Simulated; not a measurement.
# O7SrNb2Li2Fe, PBE: a self-consistent calculation at fixed positions

Program: an electronic-structure code (development build), plane waves with its own PAW datasets. The cell is a crystal's, with a point defect. It was generated, and needn't be a real material.

## Input

Lengths are in Å, energies in eV and positions fractional. Keys for the starting density, mixing and convergence are left out.

```yaml
crystal:
  lattice:
    - [-2.96765, 2.967611, -0.143009]
    - [3.236048, -0.191803, 9.631167]
    - [2.87447, 2.874554, 0.05265]
  atoms:
    - { symbol: O, position: [0.338097, 0.564272, 0.728008] }
    - { symbol: O, position: [0.73944, 0.417186, 0.238361] }
    - { symbol: Sr, position: [0.977027, 0.991377, 0.060005] }
    - { symbol: O, position: [0.499119, 0.99761, 0.557488] }
    - { symbol: Nb, position: [0.406362, 0.775896, 0.596097] }
    - { symbol: Nb, position: [0.615364, 0.221276, 0.357375] }
    - { symbol: Li, position: [0.226055, 0.491956, 0.280125] }
    - { symbol: Li, position: [0.738481, 0.496192, 0.690355] }
    - { symbol: O, position: [0.149491, 0.20141, 0.426819] }
    - { symbol: O, position: [0.468526, 0.793592, 0.129839] }
    - { symbol: O, position: [0.840788, 0.796041, 0.580363] }
    - { symbol: O, position: [0.58036, 0.245803, 0.893522] }
    - { symbol: Fe, position: [0.222296, 0.322813, 0.671142] }
kpoints:
  mp_grid: { grid: [5, 2, 5], shift: [0.0, 0.5, 0.5] }
magnetization:
  spin_polarized: false
scf:
  occupations: { method: fermi_dirac }
  lower_state_search: "off"
hamiltonian:
  pseudopotentials: { kind: paw }
  xc: pbe
basis:
  ecutwfc: 420
```

## Result

- Free energy: -21517.3721 eV per cell, -1655.1825 eV per atom (its zero depends on the PAW datasets)
- Energy extrapolated to zero smearing: -21517.2453 eV per cell
- Valence electrons: 100
- k-points at the start of the run: 25
- Spin: not polarised

Electrons near each atom are the smooth valence density's integral over a sphere (radii in Å: O 0.95, Sr 1.40, Nb 1.40, Li 1.40, Fe 1.40). The spheres may overlap, only waves up to 11 Å⁻¹ are summed, and the values aren't ionic charges.

| Atom | Electrons |
|---|---|
| O 1 | 5.64 |
| O 2 | 5.72 |
| Sr 3 | 8.05 |
| O 4 | 5.66 |
| Nb 5 | 12.08 |
| Nb 6 | 12.24 |
| Li 7 | 3.36 |
| Li 8 | 3.05 |
| O 9 | 5.85 |
| O 10 | 5.75 |
| O 11 | 5.79 |
| O 12 | 5.78 |
| Fe 13 | 16.37 |

Long-wave Fourier components of the smooth valence density, as its integral over the cell times exp(-iG·r), in electrons:

| h k l | d, Å | Re | Im |
|---|---|---|---|
| 0 1 0 | 9.514 | 1.25 | -14.2 |
| 0 2 0 | 4.757 | -21.9 | 15.1 |
| 1 -1 0 | 4.151 | 2.20 | 10.3 |
| 1 0 0 | 4.034 | -17.2 | -8.55 |
| 0 1 1 | 3.995 | -1.97 | -3.72 |
| 0 0 1 | 3.954 | -20.8 | 8.61 |
| 1 -2 0 | 3.611 | 11.3 | 4.01 |
| 0 2 1 | 3.462 | 8.92 | -6.97 |
| 1 1 0 | 3.391 | -2.15 | 1.84 |
| 0 1 -1 | 3.383 | 3.49 | 9.31 |
| 0 3 0 | 3.171 | -2.41 | 3.77 |
| 1 0 1 | 2.919 | 19.5 | 5.40 |
| 1 -3 0 | 2.918 | 2.14 | -7.83 |
| 1 -1 -1 | 2.915 | 9.82 | -14.8 |

This state isn't known to be the ground state.
